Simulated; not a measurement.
# Y2Co2, PBE with spin-orbit coupling: a self-consistent calculation at fixed positions

Program: an electronic-structure code (development build), plane waves with its own PAW datasets. The cell is a known structure type with other elements put in, at an estimated volume, with no exact symmetry. It was generated, and needn't be a real material.

## Input

Lengths are in Å, energies in eV and positions fractional. Keys for the starting density, mixing and convergence are left out.

```yaml
crystal:
  lattice:
    - [6.163906, 0.026488, 0.02224]
    - [0.013244, 3.106203, 0.039015]
    - [0.015223, 0.053412, 4.145673]
  atoms:
    - { symbol: "Y", position: [0.2309425, 0.54765, 0.487446] }
    - { symbol: Co, position: [0.409659, 0.085322, 0.987151], spin: 2.69, spin_axis: [0.0, 0.0, 1.0] }
    - { symbol: "Y", position: [0.7309425, 0.54765, 0.487446] }
    - { symbol: Co, position: [0.909659, 0.085322, 0.987151], spin: 2.69, spin_axis: [0.86603, 0.0, 0.5] }
kpoints:
  mp_grid: { grid: [3, 6, 4], shift: [0.0, 0.5, 0.0] }
magnetization:
  noncollinear: true
  spin_orbit: true
scf:
  occupations: { method: methfessel_paxton, width: 0.0505 }
hamiltonian:
  pseudopotentials: { kind: paw_fr }
  xc: pbe
basis:
  ecutwfc: 420
```

## Result

The moments were held by a constraint that the input above leaves out: spin_locking {"lock_directions": true}.

- Free energy: -17950.3830 eV per cell, -4487.5958 eV per atom (its zero depends on the PAW datasets)
- Energy extrapolated to zero smearing: -17950.3830 eV per cell
- Valence electrons: 56
- k-points at the start of the run: 72
- Spin: spinor wavefunctions
- Total spin moment of the cell: about (0.2, 0.0, 0.3) μB

Electrons near each atom are the smooth valence density's integral over a sphere (radii in Å: Y 1.40, Co 1.39). The spheres may overlap, only waves up to 11 Å⁻¹ are summed, and the values aren't ionic charges. The spin moments are the program's own, under a smooth weight round each atom that overlaps its neighbours', so an atom can show some of a neighbour's spin and they needn't add up to the total.

| Atom | Electrons | Spin moment (x, y, z), μB |
|---|---|---|
| Y 1 | 9.08 | -0.01, 0.00, -0.05 |
| Co 2 | 16.42 | 0.00, 0.00, 0.35 |
| Y 3 | 9.08 | -0.03, 0.00, -0.04 |
| Co 4 | 16.42 | 0.31, 0.00, 0.18 |

Long-wave Fourier components of the smooth valence density, as its integral over the cell times exp(-iG·r), in electrons:

| h k l | d, Å | Re | Im |
|---|---|---|---|
| 0 0 1 | 4.145 | 14.6 | 1.21 |
| 0 1 0 | 3.105 | 11.6 | -9.91 |
| 2 0 0 | 3.082 | 0.20 | 20.6 |
| 0 1 1 | 2.516 | 28.5 | -11.8 |
| 2 0 1 | 2.482 | 15.6 | 23.6 |
| 2 0 -1 | 2.465 | 19.0 | 20.7 |
| 0 1 -1 | 2.455 | 25.6 | -15.9 |
| 2 1 0 | 2.197 | 23.9 | 11.3 |
| 2 -1 0 | 2.178 | 3.65 | 23.9 |
| 0 0 2 | 2.072 | 25.3 | 4.11 |
| 2 1 1 | 1.960 | 9.08 | 11.7 |
| 2 -1 -1 | 1.938 | -5.22 | 16.2 |
| 2 1 -1 | 1.923 | 10.8 | 9.88 |
| 2 -1 1 | 1.918 | -7.63 | 15.0 |
